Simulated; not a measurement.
# F6Br2, a composed functional: a self-consistent calculation at fixed positions

Program: an electronic-structure code (development build), plane waves with its own PAW datasets. The cell matches entry 1536698 of the Crystallography Open Database, at 1.037 times its volume per atom.

## Input

Lengths are in Å, energies in eV and positions fractional. Keys for the starting density, mixing and convergence are left out.

```yaml
crystal:
  lattice:
    - [2.690096, 3.697301, 0.0]
    - [2.690096, -3.697301, 0.0]
    - [0.0, 0.0, -6.705249]
  atoms:
    - { symbol: F, position: [0.1177, 0.8823, 0.032] }
    - { symbol: F, position: [0.8823, 0.1177, 0.532] }
    - { symbol: F, position: [0.5642, 0.4358, 0.7832] }
    - { symbol: F, position: [0.4358, 0.5642, 0.2832] }
    - { symbol: F, position: [0.2412, 0.7588, 0.6948] }
    - { symbol: F, position: [0.7588, 0.2412, 0.1948] }
    - { symbol: Br, position: [0.3415, 0.6585, 0.928] }
    - { symbol: Br, position: [0.6585, 0.3415, 0.428] }
kpoints:
  mp_grid: { grid: [4, 4, 3], shift: [0.5, 0.5, 0.0] }
magnetization:
  spin_polarized: false
scf:
  occupations: { method: cold, width: 0.1013 }
  lower_state_search: "off"
hamiltonian:
  pseudopotentials: { kind: paw }
  xc:
    exchange: { pbe: { weight: 1.0, kappa: 1.001, mu: 0.1483 } }
    correlation: { pbe: { weight: 1.0, beta: 0.0814 } }
basis:
  ecutwfc: 420
```

## Result

- Free energy: -10280.5463 eV per cell, -1285.0683 eV per atom (its zero depends on the PAW datasets)
- Energy extrapolated to zero smearing: -10280.5463 eV per cell
- Valence electrons: 56
- k-points at the start of the run: 12
- Spin: not polarised

Electrons near each atom are the smooth valence density's integral over a sphere (radii in Å: F 0.96, Br 1.40). The spheres may overlap, only waves up to 11 Å⁻¹ are summed, and the values aren't ionic charges.

| Atom | Electrons |
|---|---|
| F 1 | 6.68 |
| F 2 | 6.68 |
| F 3 | 6.66 |
| F 4 | 6.66 |
| F 5 | 6.70 |
| F 6 | 6.70 |
| Br 7 | 6.93 |
| Br 8 | 6.93 |

Long-wave Fourier components of the smooth valence density, as its integral over the cell times exp(-iG·r), in electrons:

| h k l | d, Å | Re | Im |
|---|---|---|---|
| 1 0 0 | 4.351 | -6.07 | 0.00 |
| 0 1 0 | 4.351 | -6.07 | 0.00 |
| 1 -1 0 | 3.697 | -5.17 | 0.00 |
| 0 1 1 | 3.650 | -7.32 | 8.00 |
| 0 1 -1 | 3.650 | 7.32 | 8.00 |
| 1 0 1 | 3.650 | 7.32 | -8.00 |
| 1 0 -1 | 3.650 | -7.32 | -8.00 |
| 0 0 2 | 3.353 | -4.74 | -2.16 |
| 1 -1 1 | 3.238 | 4.54 | -7.32 |
| 1 -1 -1 | 3.238 | -4.54 | -7.32 |
| 1 1 0 | 2.690 | 33.8 | 0.00 |
| 0 1 2 | 2.656 | 13.5 | -8.71 |
| 0 1 -2 | 2.656 | 13.5 | 8.71 |
| 1 0 2 | 2.656 | 13.5 | -8.71 |

This state isn't known to be the ground state.
